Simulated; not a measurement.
# Se4Ge4I4, r2SCAN: a self-consistent calculation at fixed positions

Program: an electronic-structure code (development build), plane waves with its own PAW datasets. The cell is a known structure type with other elements put in, then strained and with its atoms displaced. It was generated, and needn't be a real material.

## Input

Lengths are in Å, energies in eV and positions fractional. Keys for the starting density, mixing and convergence are left out.

```yaml
crystal:
  lattice:
    - [8.088347, 0.032347, -0.019883]
    - [0.03846, 9.660936, -0.048003]
    - [-0.009568, -0.019429, 3.897722]
  atoms:
    - { symbol: Se, position: [0.842364, 0.046266, 0.244972] }
    - { symbol: Se, position: [0.156942, 0.95119, 0.738694] }
    - { symbol: Se, position: [0.33818, 0.44473, 0.235615] }
    - { symbol: Se, position: [0.666283, 0.550276, 0.745037] }
    - { symbol: Ge, position: [0.115759, 0.124279, 0.267858] }
    - { symbol: Ge, position: [0.880301, 0.870737, 0.751382] }
    - { symbol: Ge, position: [0.615218, 0.377183, 0.255908] }
    - { symbol: Ge, position: [0.380588, 0.625893, 0.746241] }
    - { symbol: I, position: [0.511555, 0.82552, 0.242006] }
    - { symbol: I, position: [0.490242, 0.174344, 0.758537] }
    - { symbol: I, position: [0.012761, 0.67434, 0.255984] }
    - { symbol: I, position: [0.996682, 0.330494, 0.757589] }
kpoints:
  mp_grid: { grid: [3, 2, 5], shift: [0.0, 0.5, 0.5] }
magnetization:
  spin_polarized: false
scf:
  occupations: { method: fermi_dirac }
  lower_state_search: "off"
hamiltonian:
  pseudopotentials: { kind: paw }
  xc: r2scan
basis:
  ecutwfc: 500
```

## Result

- Free energy: -69235.9729 eV per cell, -5769.6644 eV per atom (its zero depends on the PAW datasets)
- Energy extrapolated to zero smearing: -69235.8424 eV per cell
- Valence electrons: 188
- k-points at the start of the run: 15
- Spin: not polarised

Electrons near each atom are the smooth valence density's integral over a sphere (radii in Å: Se 1.40, Ge 1.40, I 1.40). The spheres may overlap, only waves up to 11 Å⁻¹ are summed, and the values aren't ionic charges.

| Atom | Electrons |
|---|---|
| Se 1 | 15.11 |
| Se 2 | 15.09 |
| Se 3 | 15.08 |
| Se 4 | 15.05 |
| Ge 5 | 12.83 |
| Ge 6 | 12.81 |
| Ge 7 | 12.82 |
| Ge 8 | 12.74 |
| I 9 | 15.05 |
| I 10 | 15.05 |
| I 11 | 15.05 |
| I 12 | 15.05 |

Long-wave Fourier components of the smooth valence density, as its integral over the cell times exp(-iG·r), in electrons:

| h k l | d, Å | Re | Im |
|---|---|---|---|
| 0 1 0 | 9.660 | -0.41 | 0.49 |
| 1 0 0 | 8.088 | 1.05 | -0.51 |
| 1 1 0 | 6.226 | 26.2 | 1.00 |
| 1 -1 0 | 6.177 | 29.4 | -0.45 |
| 0 2 0 | 4.830 | 12.5 | 1.46 |
| 1 2 0 | 4.162 | -5.26 | 0.74 |
| 1 -2 0 | 4.133 | 8.10 | 1.18 |
| 2 0 0 | 4.044 | 31.5 | -1.33 |
| 0 0 1 | 3.897 | -0.15 | 0.08 |
| 2 1 0 | 3.741 | -10.4 | -0.56 |
| 2 -1 0 | 3.720 | 12.8 | 1.01 |
| 0 1 -1 | 3.627 | 2.60 | -0.19 |
| 0 1 1 | 3.602 | -4.53 | -1.39 |
| 1 0 -1 | 3.518 | -1.91 | 0.21 |

This state isn't known to be the ground state.
